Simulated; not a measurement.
# SbTl2Cl6, LDA with spin-orbit coupling: a self-consistent calculation at fixed positions

Program: an electronic-structure code (development build), plane waves with its own PAW datasets. The cell is a known structure type with other elements put in, at an estimated volume. It was generated, and needn't be a real material.

## Input

Lengths are in Å, energies in eV and positions fractional. Keys for the starting density, mixing and convergence are left out.

```yaml
crystal:
  lattice:
    - [0.0, 5.029237, 5.029237]
    - [5.029237, 0.0, 5.029237]
    - [5.029237, 5.029237, 0.0]
  atoms:
    - { symbol: Sb, position: [0.0, 0.0, 0.0] }
    - { symbol: Tl, position: [0.25, 0.25, 0.25] }
    - { symbol: Tl, position: [0.75, 0.75, 0.75] }
    - { symbol: Cl, position: [0.755, 0.245, 0.245] }
    - { symbol: Cl, position: [0.245, 0.755, 0.245] }
    - { symbol: Cl, position: [0.245, 0.755, 0.755] }
    - { symbol: Cl, position: [0.755, 0.245, 0.755] }
    - { symbol: Cl, position: [0.245, 0.245, 0.755] }
    - { symbol: Cl, position: [0.755, 0.755, 0.245] }
kpoints:
  mp_grid: { grid: [3, 3, 3], shift: [0.0, 0.0, 0.0] }
magnetization:
  noncollinear: true
  spin_orbit: true
scf:
  occupations: { method: fermi_dirac }
hamiltonian:
  pseudopotentials: { kind: paw_fr }
  xc: lda
basis:
  ecutwfc: 420
```

## Result

- Free energy: -34970.7678 eV per cell, -3885.6409 eV per atom (its zero depends on the PAW datasets)
- Energy extrapolated to zero smearing: -34970.7235 eV per cell
- Valence electrons: 83
- k-points at the start of the run: 4
- Spin: spinor wavefunctions, with every site's spin moment under 0.01 μB

Electrons near each atom are the smooth valence density's integral over a sphere (radii in Å: Sb 1.40, Tl 1.40, Cl 1.28). The spheres may overlap, only waves up to 11 Å⁻¹ are summed, and the values aren't ionic charges.

| Atom | Electrons |
|---|---|
| Sb 1 | 13.15 |
| Tl 2 | 11.06 |
| Tl 3 | 11.06 |
| Cl 4 | 6.15 |
| Cl 5 | 6.15 |
| Cl 6 | 6.15 |
| Cl 7 | 6.15 |
| Cl 8 | 6.15 |
| Cl 9 | 6.15 |

Long-wave Fourier components of the smooth valence density, as its integral over the cell times exp(-iG·r), in electrons:

| h k l | d, Å | Re | Im |
|---|---|---|---|
| 0 0 1 | 5.807 | 13.6 | 0.00 |
| 0 1 0 | 5.807 | 13.6 | 0.00 |
| 1 0 0 | 5.807 | 13.6 | 0.00 |
| 1 1 1 | 5.807 | 13.6 | 0.00 |
| 0 1 1 | 5.029 | 2.88 | 0.00 |
| 1 0 1 | 5.029 | 2.88 | 0.00 |
| 1 1 0 | 5.029 | 2.88 | 0.00 |
| 0 1 -1 | 3.556 | 17.4 | 0.00 |
| 1 0 -1 | 3.556 | 17.4 | 0.00 |
| 1 1 2 | 3.556 | 17.4 | 0.00 |
| 1 2 1 | 3.556 | 17.4 | 0.00 |
| 1 -1 0 | 3.556 | 17.4 | 0.00 |
| 2 1 1 | 3.556 | 17.4 | 0.00 |
| 0 1 2 | 3.033 | 8.60 | 0.00 |

This state isn't known to be the ground state.
